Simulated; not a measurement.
# Ti2O4, PBEsol: a self-consistent calculation at fixed positions

Program: an electronic-structure code (development build), plane waves with its own PAW datasets. The cell is strained, with displaced atoms. It was generated, and needn't be a real material.

## Input

Lengths are in Å, energies in eV and positions fractional. Keys for the starting density, mixing and convergence are left out.

```yaml
crystal:
  lattice:
    - [-1.91548887, 1.92188547, 4.83154236]
    - [1.93832732, -1.91870918, 4.83935761]
    - [1.9365081, 1.93972841, -4.83027986]
  atoms:
    - { symbol: Ti, position: [0.99818457, 0.97838429, 0.01589556], spin: 1.0 }
    - { symbol: Ti, position: [0.76710721, 0.28494993, 0.55855316], spin: -1.0 }
    - { symbol: O, position: [0.13509793, 0.18055727, 0.96002725] }
    - { symbol: O, position: [0.93304896, 0.42661615, 0.53202093] }
    - { symbol: O, position: [0.60199926, 0.10628466, 0.53759367] }
    - { symbol: O, position: [0.82444838, 0.79782914, 0.95792942] }
kpoints:
  mp_grid: { grid: [5, 5, 6], shift: [0.0, 0.5, 0.5] }
magnetization:
  spin_polarized: true
scf:
  occupations: { method: fermi_dirac, width: 0.1273 }
  lower_state_search: "off"
hamiltonian:
  pseudopotentials: { kind: paw }
  xc: pbesol
total_charge: 2
basis:
  ecutwfc: 420
```

## Result

- Free energy: -7203.3481 eV per cell, -1200.5580 eV per atom (its zero depends on the PAW datasets)
- Valence electrons: 46
- Spin: collinear
- Total spin moment of the cell: about 0.6 μB

Electrons near each atom are the smooth valence density's integral over a sphere (radii in Å: Ti 1.40, O 0.95). The spheres may overlap, only waves up to 11 Å⁻¹ are summed, and the values aren't ionic charges. The spin moments are the program's own, from other spheres that don't overlap.

| Atom | Electrons | Spin moment, μB |
|---|---|---|
| Ti 1 | 12.98 | 0.00 |
| Ti 2 | 13.79 | 0.00 |
| O 3 | 5.54 | 0.22 |
| O 4 | 5.77 | 0.07 |
| O 5 | 5.75 | 0.12 |
| O 6 | 6.12 | 0.03 |

Long-wave Fourier components of the smooth valence density, as its integral over the cell times exp(-iG·r), in electrons:

| h k l | d, Å | Re | Im |
|---|---|---|---|
| 1 1 -1 | 4.835 | -1.26 | 2.30 |
| 0 1 0 | 3.603 | 9.02 | -11.7 |
| 1 0 -1 | 3.591 | 15.9 | -12.3 |
| 1 0 0 | 3.587 | 14.9 | 13.6 |
| 0 1 -1 | 3.585 | 9.49 | 14.1 |
| 0 0 1 | 2.750 | 0.29 | 5.73 |
| 1 -1 0 | 2.720 | -0.26 | -1.05 |
| 1 2 -1 | 2.484 | -1.45 | 0.65 |
| 2 1 -1 | 2.475 | -1.52 | 2.67 |
| 1 2 -2 | 2.474 | -1.55 | 6.27 |
| 2 1 -2 | 2.472 | -2.78 | 1.80 |
| 2 2 -2 | 2.418 | 4.02 | 3.51 |
| 1 1 0 | 2.394 | 4.10 | -1.14 |
| 1 1 -2 | 2.387 | 3.74 | 4.97 |

This state isn't known to be the ground state.
